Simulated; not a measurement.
# Mo2As4, r2SCAN: a self-consistent calculation at fixed positions

Program: an electronic-structure code (development build), plane waves with its own PAW datasets. The cell is a slab in vacuum. It was generated, and needn't be a real material.

## Input

Lengths are in Å, energies in eV and positions fractional. Keys for the starting density, mixing and convergence are left out.

```yaml
crystal:
  lattice:
    - [4.78249, 0.0, 0.0]
    - [-1.257264, 6.804278, 0.0]
    - [0.0, 0.0, 19.28567473]
  atoms:
    - { symbol: Mo, position: [0.202773, 0.799344, 0.55925836] }
    - { symbol: Mo, position: [0.603031, 0.297097, 0.44074165] }
    - { symbol: As, position: [0.270614, 0.006866, 0.455719] }
    - { symbol: As, position: [0.563337, 0.077883, 0.54721192] }
    - { symbol: As, position: [0.720476, 0.647269, 0.51748709] }
    - { symbol: As, position: [0.114583, 0.397979, 0.47064754] }
kpoints:
  mp_grid: { grid: [4, 3, 1], shift: [0.0, 0.0, 0.0] }
magnetization:
  spin_polarized: false
scf:
  occupations: { method: fermi_dirac }
  lower_state_search: "off"
hamiltonian:
  pseudopotentials: { kind: paw }
  xc: r2scan
efield:
  axis: 3
  dipole_correction: true
  amplitude: -0.157
basis:
  ecutwfc: 500
```

## Result

- Free energy: -29386.3318 eV per cell, -4897.7220 eV per atom (its zero depends on the PAW datasets)
- Energy extrapolated to zero smearing: -29386.2285 eV per cell
- Valence electrons: 88
- k-points at the start of the run: 7
- Spin: not polarised

Electrons near each atom are the smooth valence density's integral over a sphere (radii in Å: Mo 1.40, As 1.40). The spheres may overlap, only waves up to 11 Å⁻¹ are summed, and the values aren't ionic charges.

| Atom | Electrons |
|---|---|
| Mo 1 | 12.60 |
| Mo 2 | 12.65 |
| As 3 | 14.39 |
| As 4 | 14.32 |
| As 5 | 13.94 |
| As 6 | 13.99 |

Long-wave Fourier components of the smooth valence density, as its integral over the cell times exp(-iG·r), in electrons:

| h k l | d, Å | Re | Im |
|---|---|---|---|
| 0 0 1 | 19.286 | -83.4 | -0.80 |
| 0 0 2 | 9.643 | 70.7 | 1.56 |
| 0 1 0 | 6.804 | 6.70 | -4.32 |
| 0 0 3 | 6.429 | -52.7 | -2.22 |
| 0 1 1 | 6.417 | -15.0 | 7.35 |
| 0 1 -1 | 6.417 | 3.41 | 0.42 |
| 0 1 2 | 5.559 | 19.9 | -8.94 |
| 0 1 -2 | 5.559 | -13.4 | 3.54 |
| 0 0 4 | 4.821 | 33.0 | 2.72 |
| 1 0 0 | 4.703 | -11.4 | -7.27 |
| 0 1 3 | 4.673 | -20.9 | 8.81 |
| 0 1 -3 | 4.673 | 21.5 | -6.89 |
| 1 0 1 | 4.569 | 8.76 | 5.82 |
| 1 0 -1 | 4.569 | 12.3 | 7.39 |

This state isn't known to be the ground state.
